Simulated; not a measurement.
# O4Na2Cu2, r2SCAN: a self-consistent calculation at fixed positions

Program: an electronic-structure code (development build), plane waves with its own PAW datasets. The cell is a known structure type with other elements put in, at an estimated volume. It was generated, and needn't be a real material.

## Input

Lengths are in Å, energies in eV and positions fractional. Keys for the starting density, mixing and convergence are left out.

```yaml
crystal:
  lattice:
    - [2.82825347, 0.0, 0.0]
    - [0.0, 6.26983863, 0.0]
    - [0.0, 0.0, 4.73354058]
  atoms:
    - { symbol: O, position: [0.25, 0.172, 0.75] }
    - { symbol: O, position: [0.75, 0.828, 0.25] }
    - { symbol: Na, position: [0.25, 0.133, 0.25] }
    - { symbol: Na, position: [0.75, 0.867, 0.75] }
    - { symbol: O, position: [0.25, 0.582, 0.75] }
    - { symbol: O, position: [0.75, 0.418, 0.25] }
    - { symbol: Cu, position: [0.25, 0.6265, 0.25] }
    - { symbol: Cu, position: [0.75, 0.3735, 0.75] }
kpoints:
  mp_grid: { grid: [6, 3, 4], shift: [0.0, 0.0, 0.5] }
magnetization:
  spin_polarized: false
scf:
  occupations: { method: fermi_dirac }
  lower_state_search: "off"
hamiltonian:
  pseudopotentials: { kind: paw }
  xc: r2scan
basis:
  ecutwfc: 500
```

## Result

- Free energy: -18512.1762 eV per cell, -2314.0220 eV per atom (its zero depends on the PAW datasets)
- Energy extrapolated to zero smearing: -18512.1082 eV per cell
- Valence electrons: 80
- k-points at the start of the run: 16
- Spin: not polarised

Electrons near each atom are the smooth valence density's integral over a sphere (radii in Å: O 0.95, Na 1.40, Cu 1.40). The spheres may overlap, only waves up to 11 Å⁻¹ are summed, and the values aren't ionic charges.

| Atom | Electrons |
|---|---|
| O 1 | 5.65 |
| O 2 | 5.65 |
| Na 3 | 8.54 |
| Na 4 | 8.54 |
| O 5 | 5.63 |
| O 6 | 5.63 |
| Cu 7 | 19.29 |
| Cu 8 | 19.29 |

Long-wave Fourier components of the smooth valence density, as the integral over the cell of the density times exp(-iG·r), in electrons:

| h k l | d, Å | Re | Im |
|---|---|---|---|
| 0 1 0 | 6.270 | -18.2 | 0.00 |
| 0 1 1 | 3.778 | 15.6 | 0.00 |
| 0 1 -1 | 3.778 | -15.6 | 0.00 |
| 0 2 0 | 3.135 | -2.37 | 0.00 |
| 0 2 1 | 2.614 | -25.7 | 0.00 |
| 0 2 -1 | 2.614 | 25.7 | 0.00 |
| 1 1 0 | 2.578 | 6.71 | 0.00 |
| 1 -1 0 | 2.578 | -6.71 | 0.00 |
| 1 0 1 | 2.428 | -22.8 | 0.00 |
| 1 0 -1 | 2.428 | 22.8 | 0.00 |
| 0 0 2 | 2.367 | -51.8 | 0.00 |
| 1 1 1 | 2.264 | 6.81 | 0.00 |
| 1 1 -1 | 2.264 | -6.81 | 0.00 |
| 1 -1 1 | 2.264 | 6.81 | 0.00 |

This state isn't known to be the ground state.
